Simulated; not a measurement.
# InNLi2Te, LDA: a self-consistent calculation at fixed positions

Program: an electronic-structure code (development build), plane waves with its own PAW datasets. The cell is a stack of two films. It was generated, and needn't be a real material.

## Input

Lengths are in Å, energies in eV and positions fractional. Keys for the starting density, mixing and convergence are left out.

```yaml
crystal:
  lattice:
    - [3.982631, -0.049387, -0.082622]
    - [1.948545, 3.336717, -0.108883]
    - [-0.163688, -0.154583, 7.91952]
  atoms:
    - { symbol: In, position: [0.717255, 0.852798, 0.165001] }
    - { symbol: "N", position: [0.071804, 0.226973, 0.051378] }
    - { symbol: Li, position: [0.328395, 0.449763, 0.816009] }
    - { symbol: Li, position: [0.643186, 0.798957, 0.482942] }
    - { symbol: Te, position: [0.008376, 0.071175, 0.635373] }
kpoints:
  mp_grid: { grid: [5, 5, 3], shift: [0.5, 0.5, 0.0] }
magnetization:
  spin_polarized: false
scf:
  occupations: { method: fermi_dirac }
  lower_state_search: "off"
hamiltonian:
  pseudopotentials: { kind: paw }
  xc: lda
basis:
  ecutwfc: 420
```

## Result

- Free energy: -13061.0264 eV per cell, -2612.2053 eV per atom (its zero depends on the PAW datasets)
- Energy extrapolated to zero smearing: -13060.9919 eV per cell
- Valence electrons: 40
- k-points at the start of the run: 38
- Spin: not polarised

Electrons near each atom are the smooth valence density's integral over a sphere (radii in Å: In 1.40, N 1.02, Li 1.40, Te 1.40). The spheres may overlap, only waves up to 11 Å⁻¹ are summed, and the values aren't ionic charges.

| Atom | Electrons |
|---|---|
| In 1 | 11.34 |
| N 2 | 4.42 |
| Li 3 | 2.68 |
| Li 4 | 2.99 |
| Te 5 | 14.25 |

Long-wave Fourier components of the smooth valence density, as its integral over the cell times exp(-iG·r), in electrons:

| h k l | d, Å | Re | Im |
|---|---|---|---|
| 0 0 1 | 7.910 | -0.77 | 1.58 |
| 0 0 2 | 3.955 | -2.07 | -20.0 |
| 1 0 0 | 3.464 | 10.1 | 5.82 |
| 1 1 0 | 3.385 | -0.99 | -3.74 |
| 0 1 0 | 3.359 | 13.6 | -0.34 |
| 1 0 -1 | 3.192 | -11.7 | -6.45 |
| 1 1 -1 | 3.177 | -12.1 | -10.5 |
| 1 0 1 | 3.155 | 4.73 | 7.65 |
| 0 1 -1 | 3.137 | -12.4 | -0.09 |
| 1 1 1 | 3.050 | -4.69 | 16.0 |
| 0 1 1 | 3.047 | 3.76 | 1.26 |
| 1 1 -2 | 2.646 | 3.78 | -3.31 |
| 0 0 3 | 2.636 | -1.37 | 0.95 |
| 1 0 -2 | 2.626 | -4.11 | 7.53 |

This state isn't known to be the ground state.
